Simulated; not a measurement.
# Ta5As4, r2SCAN: a self-consistent calculation at fixed positions

Program: an electronic-structure code (development build), plane waves with its own PAW datasets. The cell is strained, with displaced atoms. It was generated, and needn't be a real material.

## Input

Lengths are in Å, energies in eV and positions fractional. Keys for the starting density, mixing and convergence are left out.

```yaml
crystal:
  lattice:
    - [-0.001029, -0.000596, 3.333411]
    - [4.760324, -4.759751, 1.666087]
    - [4.760713, 4.75911, -1.669027]
  atoms:
    - { symbol: Ta, position: [0.003905, 0.005831, 0.00669] }
    - { symbol: As, position: [0.265101, 0.756785, 0.333189] }
    - { symbol: As, position: [0.055256, 0.671649, 0.762528] }
    - { symbol: As, position: [0.707844, 0.242936, 0.651253] }
    - { symbol: As, position: [0.946564, 0.314055, 0.234833] }
    - { symbol: Ta, position: [0.347299, 0.937159, 0.683267] }
    - { symbol: Ta, position: [0.294633, 0.329028, 0.962345] }
    - { symbol: Ta, position: [0.632687, 0.057566, 0.322286] }
    - { symbol: Ta, position: [0.666688, 0.680439, 0.044099] }
kpoints:
  mp_grid: { grid: [6, 3, 3], shift: [0.0, 0.0, 0.0] }
magnetization:
  spin_polarized: false
scf:
  occupations: { method: cold, width: 0.1998 }
  lower_state_search: "off"
hamiltonian:
  pseudopotentials: { kind: paw }
  xc: r2scan
basis:
  ecutwfc: 500
```

## Result

- Free energy: -69183.2363 eV per cell, -7687.0263 eV per atom (its zero depends on the PAW datasets)
- Energy extrapolated to zero smearing: -69183.2364 eV per cell
- Valence electrons: 125
- k-points at the start of the run: 28
- Spin: not polarised

Electrons near each atom are the smooth valence density's integral over a sphere (radii in Å: Ta 1.40, As 1.40). The spheres may overlap, only waves up to 11 Å⁻¹ are summed, and the values aren't ionic charges.

| Atom | Electrons |
|---|---|
| Ta 1 | 11.81 |
| As 2 | 14.49 |
| As 3 | 14.69 |
| As 4 | 14.39 |
| As 5 | 14.82 |
| Ta 6 | 11.57 |
| Ta 7 | 11.58 |
| Ta 8 | 11.69 |
| Ta 9 | 11.60 |

Long-wave Fourier components of the smooth valence density, as its integral over the cell times exp(-iG·r), in electrons:

| h k l | d, Å | Re | Im |
|---|---|---|---|
| 0 1 0 | 6.732 | 11.3 | -0.29 |
| 0 0 1 | 6.731 | 11.0 | -1.46 |
| 0 1 1 | 4.761 | -11.4 | -0.78 |
| 0 1 -1 | 4.759 | -4.19 | 1.98 |
| 0 2 0 | 3.366 | -25.4 | -0.93 |
| 0 0 2 | 3.365 | -19.2 | -2.06 |
| 1 0 -1 | 3.147 | 6.25 | -0.84 |
| 1 1 -1 | 3.146 | 3.90 | -1.48 |
| 1 0 0 | 3.146 | 8.74 | -1.82 |
| 1 1 0 | 3.146 | 11.9 | 0.06 |
| 0 2 1 | 3.011 | 10.9 | 1.92 |
| 0 1 2 | 3.011 | -10.2 | -2.30 |
| 0 2 -1 | 3.010 | -1.42 | -1.62 |
| 0 1 -2 | 3.010 | 13.8 | -1.80 |

This state isn't known to be the ground state.
